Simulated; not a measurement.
# Ce6Ga2, PBE: a self-consistent calculation at fixed positions

Program: an electronic-structure code (development build), plane waves with its own PAW datasets. The cell matches entry 1525487 of the Crystallography Open Database, at 1.034 times its volume per atom.

## Input

Lengths are in Å, energies in eV and positions fractional. Keys for the starting density, mixing and convergence are left out.

```yaml
crystal:
  lattice:
    - [5.46082833, 5.46082833, 0.0]
    - [5.46082833, -5.46082833, 0.0]
    - [0.0, 0.0, 5.46082833]
  atoms:
    - { symbol: Ce, position: [0.25, 0.75, 0.5] }
    - { symbol: Ce, position: [0.75, 0.25, 0.5] }
    - { symbol: Ce, position: [0.25, 0.25, 0.5] }
    - { symbol: Ce, position: [0.75, 0.75, 0.5] }
    - { symbol: Ce, position: [0.0, 0.5, 0.0] }
    - { symbol: Ce, position: [0.5, 0.0, 0.0] }
    - { symbol: Ga, position: [0.0, 0.0, 0.0] }
    - { symbol: Ga, position: [0.5, 0.5, 0.0] }
kpoints:
  mp_grid: { grid: [3, 3, 4], shift: [0.5, 0.5, 0.5] }
magnetization:
  spin_polarized: true
scf:
  occupations: { method: gaussian, width: 0.2873 }
hamiltonian:
  pseudopotentials: { kind: paw }
  xc: pbe
basis:
  ecutwfc: 420
```

## Result

- Free energy: -47017.6452 eV per cell, -5877.2056 eV per atom (its zero depends on the PAW datasets)
- Energy extrapolated to zero smearing: -47016.8590 eV per cell
- Valence electrons: 98
- k-points at the start of the run: 6
- Spin: collinear
- Total spin moment of the cell: about 9.7 μB

Electrons near each atom are the smooth valence density's integral over a sphere (radii in Å: Ce 1.40, Ga 1.40). The spheres may overlap, only waves up to 11 Å⁻¹ are summed, and the values aren't ionic charges. The spin moments are the program's own, from other spheres that don't overlap.

| Atom | Electrons | Spin moment, μB |
|---|---|---|
| Ce 1 | 9.26 | 1.42 |
| Ce 2 | 9.26 | 1.42 |
| Ce 3 | 9.26 | 1.42 |
| Ce 4 | 9.26 | 1.42 |
| Ce 5 | 9.26 | 1.43 |
| Ce 6 | 9.26 | 1.43 |
| Ga 7 | 11.65 | -0.08 |
| Ga 8 | 11.65 | -0.08 |

Long-wave Fourier components of the smooth valence density, as its integral over the cell times exp(-iG·r), in electrons:

| h k l | d, Å | Re | Im |
|---|---|---|---|
| 1 1 0 | 5.461 | 5.66 | 0.00 |
| 0 0 1 | 5.461 | 5.65 | 0.00 |
| 1 -1 0 | 5.461 | 5.66 | 0.00 |
| 0 2 0 | 3.861 | 7.85 | 0.00 |
| 1 1 1 | 3.861 | 7.85 | 0.00 |
| 1 1 -1 | 3.861 | 7.85 | 0.00 |
| 1 -1 1 | 3.861 | 7.85 | 0.00 |
| 1 -1 -1 | 3.861 | 7.85 | 0.00 |
| 2 0 0 | 3.861 | 7.85 | 0.00 |
| 0 2 1 | 3.153 | 48.0 | 0.00 |
| 0 2 -1 | 3.153 | 48.0 | 0.00 |
| 2 0 1 | 3.153 | 48.0 | 0.00 |
| 2 0 -1 | 3.153 | 48.0 | 0.00 |
| 2 2 0 | 2.730 | 40.4 | 0.00 |

This state isn't known to be the ground state. An open f shell has many self-consistent states, and a run often ends in a higher one.
